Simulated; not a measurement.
# BiRh, PBE: a self-consistent calculation at fixed positions

Program: an electronic-structure code (development build), plane waves with its own PAW datasets. The cell is a known structure type with other elements put in, then strained and with its atoms displaced. It was generated, and needn't be a real material.

## Input

Lengths are in Å, energies in eV and positions fractional. Keys for the starting density, mixing and convergence are left out.

```yaml
crystal:
  lattice:
    - [3.24984, -0.009146, -0.007548]
    - [-0.009146, 3.258817, -0.004052]
    - [-0.007548, -0.004052, 3.252778]
  atoms:
    - { symbol: Bi, position: [0.508199, 0.460294, 0.544471] }
    - { symbol: Rh, position: [0.999471, 0.102973, 0.968119] }
kpoints:
  mp_grid: { grid: [6, 6, 6], shift: [0.0, 0.0, 0.5] }
magnetization:
  spin_polarized: false
scf:
  occupations: { method: fermi_dirac }
  lower_state_search: "off"
hamiltonian:
  pseudopotentials: { kind: paw }
  xc: pbe
basis:
  ecutwfc: 420
```

## Result

- Free energy: -18797.9423 eV per cell, -9398.9712 eV per atom (its zero depends on the PAW datasets)
- Energy extrapolated to zero smearing: -18797.9189 eV per cell
- Valence electrons: 32
- k-points at the start of the run: 108
- Spin: not polarised

Electrons near each atom are the smooth valence density's integral over a sphere (radii in Å: Bi 1.40, Rh 1.40). The spheres may overlap, only waves up to 11 Å⁻¹ are summed, and the values aren't ionic charges.

| Atom | Electrons |
|---|---|
| Bi 1 | 13.27 |
| Rh 2 | 16.68 |

Long-wave Fourier components of the smooth valence density, as its integral over the cell times exp(-iG·r), in electrons:

| h k l | d, Å | Re | Im |
|---|---|---|---|
| 0 1 0 | 3.259 | 0.83 | -9.09 |
| 0 0 1 | 3.253 | 3.03 | 4.68 |
| 1 0 0 | 3.250 | 2.96 | 0.48 |
| 1 -1 0 | 2.308 | 11.8 | 3.36 |
| 0 1 -1 | 2.305 | 10.2 | -3.41 |
| 1 0 -1 | 2.304 | 13.5 | -0.37 |
| 0 1 1 | 2.299 | 12.9 | -3.71 |
| 1 1 0 | 2.295 | 11.9 | -3.84 |
| 1 0 1 | 2.294 | 13.2 | -0.11 |
| 1 -1 -1 | 1.883 | 1.56 | 2.72 |
| 1 -1 1 | 1.881 | 0.71 | 6.65 |
| 1 1 -1 | 1.879 | 0.54 | -6.28 |
| 1 1 1 | 1.871 | 1.58 | -2.26 |
| 0 2 0 | 1.629 | 3.65 | -3.10 |

This state isn't known to be the ground state.
